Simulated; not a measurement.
# S8Pb4Au2P2, r2SCAN: a self-consistent calculation at fixed positions

Program: an electronic-structure code (development build), plane waves with its own PAW datasets. The cell is a known structure type with other elements put in, then strained and with its atoms displaced. It was generated, and needn't be a real material.

## Input

Lengths are in Å, energies in eV and positions fractional. Keys for the starting density, mixing and convergence are left out.

```yaml
crystal:
  lattice:
    - [6.514952, 0.019004, 0.01146]
    - [0.019621, 6.806646, -0.059223]
    - [-0.604719, -0.083265, 9.461136]
  atoms:
    - { symbol: S, position: [0.890598, 0.501488, 0.232989] }
    - { symbol: S, position: [0.117081, 0.989572, 0.765425] }
    - { symbol: S, position: [0.11844, 0.5091, 0.769986] }
    - { symbol: S, position: [0.872484, 0.012611, 0.231703] }
    - { symbol: Pb, position: [0.436497, 0.258695, 0.149876] }
    - { symbol: Pb, position: [0.571915, 0.760484, 0.842048] }
    - { symbol: S, position: [0.312268, 0.248766, 0.505474] }
    - { symbol: S, position: [0.697859, 0.755317, 0.485623] }
    - { symbol: Au, position: [0.997837, 0.492711, 0.003988] }
    - { symbol: Au, position: [0.990507, 0.008144, 0.001052] }
    - { symbol: P, position: [0.296255, 0.239315, 0.727626] }
    - { symbol: P, position: [0.712814, 0.75292, 0.265575] }
    - { symbol: Pb, position: [0.786539, 0.259554, 0.540701] }
    - { symbol: Pb, position: [0.213661, 0.743274, 0.449615] }
    - { symbol: S, position: [0.554851, 0.248039, 0.840615] }
    - { symbol: S, position: [0.433552, 0.741764, 0.149429] }
kpoints:
  mp_grid: { grid: [3, 3, 2], shift: [0.0, 0.5, 0.0] }
magnetization:
  spin_polarized: false
scf:
  occupations: { method: fermi_dirac }
  lower_state_search: "off"
hamiltonian:
  pseudopotentials: { kind: paw }
  xc: r2scan
basis:
  ecutwfc: 500
```

## Result

- Free energy: -82777.7464 eV per cell, -5173.6092 eV per atom (its zero depends on the PAW datasets)
- Energy extrapolated to zero smearing: -82777.6353 eV per cell
- Valence electrons: 152
- k-points at the start of the run: 10
- Spin: not polarised

Electrons near each atom are the smooth valence density's integral over a sphere (radii in Å: S 1.32, Pb 1.40, Au 1.40, P 1.39). The spheres may overlap, only waves up to 11 Å⁻¹ are summed, and the values aren't ionic charges.

| Atom | Electrons |
|---|---|
| S 1 | 5.49 |
| S 2 | 5.39 |
| S 3 | 5.34 |
| S 4 | 5.45 |
| Pb 5 | 11.78 |
| Pb 6 | 11.77 |
| S 7 | 5.32 |
| S 8 | 5.35 |
| Au 9 | 17.86 |
| Au 10 | 17.82 |
| P 11 | 5.40 |
| P 12 | 5.38 |
| Pb 13 | 11.73 |
| Pb 14 | 11.73 |
| S 15 | 5.51 |
| S 16 | 5.35 |

Long-wave Fourier components of the smooth valence density, as its integral over the cell times exp(-iG·r), in electrons:

| h k l | d, Å | Re | Im |
|---|---|---|---|
| 0 0 1 | 9.461 | 22.6 | -1.07 |
| 0 1 0 | 6.806 | -0.76 | -1.39 |
| 1 0 0 | 6.502 | 17.7 | 1.62 |
| 0 1 -1 | 5.571 | -1.68 | -3.25 |
| 1 0 -1 | 5.521 | 12.9 | 1.96 |
| 0 1 1 | 5.480 | 3.03 | 0.36 |
| 1 0 1 | 5.210 | 19.3 | -0.14 |
| 0 0 2 | 4.731 | 23.6 | -0.26 |
| 1 1 0 | 4.713 | 0.67 | 0.97 |
| 1 -1 0 | 4.691 | -1.97 | 2.02 |
| 1 1 -1 | 4.317 | -21.3 | 1.31 |
| 1 -1 -1 | 4.258 | 20.1 | 2.23 |
| 1 -1 1 | 4.149 | 6.17 | 2.81 |
| 1 1 1 | 4.126 | -4.18 | -1.36 |

This state isn't known to be the ground state.
